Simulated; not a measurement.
# GaMn3N, a composed functional: a self-consistent calculation at fixed positions

Program: an electronic-structure code (development build), plane waves with its own PAW datasets. The cell is strained, with displaced atoms. It was generated, and needn't be a real material.

## Input

Lengths are in Å, energies in eV and positions fractional. Keys for the starting density, mixing and convergence are left out.

```yaml
crystal:
  lattice:
    - [3.778057, 0.049169, -0.046592]
    - [0.049169, 3.882066, -0.011247]
    - [-0.046592, -0.011247, 3.839956]
  atoms:
    - { symbol: Ga, position: [0.967962, 0.003427, 0.002781] }
    - { symbol: Mn, position: [0.013289, 0.44661, 0.492545], spin: 4.5 }
    - { symbol: Mn, position: [0.509228, 0.012969, 0.467626], spin: 4.5 }
    - { symbol: Mn, position: [0.464447, 0.526672, 0.028462], spin: 4.5 }
    - { symbol: "N", position: [0.503492, 0.472122, 0.539484] }
kpoints:
  mp_grid: { grid: [5, 5, 5], shift: [0, 0, 0] }
magnetization:
  spin_polarized: true
scf:
  occupations: { method: gaussian, width: 0.0173 }
hamiltonian:
  pseudopotentials: { kind: paw }
  xc:
    exchange: hjs_pbesol
    correlation: pbesol
    exx: { coeff: 0.208, omega: 0.289 }
basis:
  ecutwfc: 420
```

## Result

- Free energy: -15758.4986 eV per cell, -3151.6997 eV per atom (its zero depends on the PAW datasets)
- Energy extrapolated to zero smearing: -15758.4985 eV per cell
- Valence electrons: 63
- k-points at the start of the run: 63
- Spin: collinear
- Total spin moment of the cell: about 3.2 μB

Electrons near each atom are the smooth valence density's integral over a sphere (radii in Å: Ga 1.40, Mn 1.40, N 1.02). The spheres may overlap, only waves up to 11 Å⁻¹ are summed, and the values aren't ionic charges. The spin moments are the program's own, from other spheres that don't overlap.

| Atom | Electrons | Spin moment, μB |
|---|---|---|
| Ga 1 | 12.42 | -0.06 |
| Mn 2 | 15.25 | -2.89 |
| Mn 3 | 15.23 | 2.77 |
| Mn 4 | 15.13 | 2.96 |
| N 5 | 5.35 | -0.03 |

Long-wave Fourier components of the smooth valence density, as the integral over the cell of the density times exp(-iG·r), in electrons:

| h k l | d, Å | Re | Im |
|---|---|---|---|
| 0 1 0 | 3.881 | -4.61 | -3.82 |
| 0 0 1 | 3.839 | -5.26 | -4.30 |
| 1 0 0 | 3.776 | -5.35 | -0.79 |
| 1 1 0 | 2.742 | 2.19 | 1.49 |
| 0 1 -1 | 2.737 | 1.65 | 6.76 |
| 1 0 -1 | 2.725 | 2.21 | -2.52 |
| 0 1 1 | 2.722 | 1.89 | 5.23 |
| 1 -1 0 | 2.673 | 1.77 | 8.68 |
| 1 0 1 | 2.660 | 1.58 | 2.06 |
| 1 1 -1 | 2.254 | 29.4 | 1.29 |
| 1 1 1 | 2.209 | 29.2 | 3.36 |
| 1 -1 -1 | 2.208 | 27.2 | 0.92 |
| 1 -1 1 | 2.180 | 28.5 | 3.17 |
| 0 2 0 | 1.940 | 28.3 | 1.34 |

This state isn't known to be the ground state.
